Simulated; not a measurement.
# Ge2Ca2Mn2, ωPBEh: a self-consistent calculation at fixed positions

Program: an electronic-structure code (development build), plane waves with its own PAW datasets. The cell matches entry 1539711 of the Crystallography Open Database, at 1.048 times its volume per atom.

## Input

Lengths are in Å, energies in eV and positions fractional. Keys for the starting density, mixing and convergence are left out.

```yaml
crystal:
  lattice:
    - [4.30361, 0.0, 0.0]
    - [0.0, 4.30361, 0.0]
    - [0.0, 0.0, 7.310144]
  atoms:
    - { symbol: Ge, position: [0.0, 0.5, 0.721] }
    - { symbol: Ge, position: [0.5, 0.0, 0.279] }
    - { symbol: Ca, position: [0.0, 0.5, 0.165] }
    - { symbol: Ca, position: [0.5, 0.0, 0.835] }
    - { symbol: Mn, position: [0.0, 0.0, 0.0], spin: 4.5 }
    - { symbol: Mn, position: [0.5, 0.5, 0.0], spin: -4.5 }
kpoints:
  mp_grid: { grid: [3, 3, 2], shift: [0, 0, 0] }
magnetization:
  spin_polarized: true
scf:
  occupations: { method: fermi_dirac }
hamiltonian:
  pseudopotentials: { kind: paw }
  xc: wpbeh
basis:
  ecutwfc: 420
```

## Result

The hybrid ran on the mesh above. Its free energy and density were then corrected to a 4×4×3 mesh, by adding the change that a PBE run showed between the two meshes.

- Free energy: -20020.8707 eV per cell, -3336.8118 eV per atom (its zero depends on the PAW datasets)
- Valence electrons: 78
- k-points at the start of the run: 6
- Spin: collinear
- Total spin moment of the cell: about 0.0 μB

Electrons near each atom are the smooth valence density's integral over a sphere (radii in Å: Ge 1.40, Ca 1.40, Mn 1.40). The spheres may overlap, only waves up to 11 Å⁻¹ are summed, and the values aren't ionic charges. The spin moments are the program's own, from other spheres that don't overlap.

| Atom | Electrons | Spin moment, μB |
|---|---|---|
| Ge 1 | 12.71 | 0.00 |
| Ge 2 | 12.71 | 0.00 |
| Ca 3 | 8.93 | 0.00 |
| Ca 4 | 8.93 | 0.00 |
| Mn 5 | 14.39 | 3.80 |
| Mn 6 | 14.39 | -3.80 |

Long-wave Fourier components of the smooth valence density, as its integral over the cell times exp(-iG·r), in electrons:

| h k l | d, Å | Re | Im |
|---|---|---|---|
| 0 0 1 | 7.310 | 32.2 | 0.00 |
| 0 1 1 | 3.709 | 0.00 | -10.0 |
| 0 1 -1 | 3.709 | 0.00 | 10.0 |
| 1 0 1 | 3.709 | 0.00 | 10.0 |
| 1 0 -1 | 3.709 | 0.00 | -10.0 |
| 0 0 2 | 3.655 | -3.14 | 0.00 |
| 1 1 0 | 3.043 | -9.87 | 0.00 |
| 1 -1 0 | 3.043 | -9.87 | 0.00 |
| 1 1 1 | 2.809 | 17.7 | 0.00 |
| 1 1 -1 | 2.809 | 17.7 | 0.00 |
| 1 -1 1 | 2.809 | 17.7 | 0.00 |
| 1 -1 -1 | 2.809 | 17.7 | 0.00 |
| 0 1 2 | 2.786 | 0.00 | 15.8 |
| 0 1 -2 | 2.786 | 0.00 | -15.8 |

This state isn't known to be the ground state.
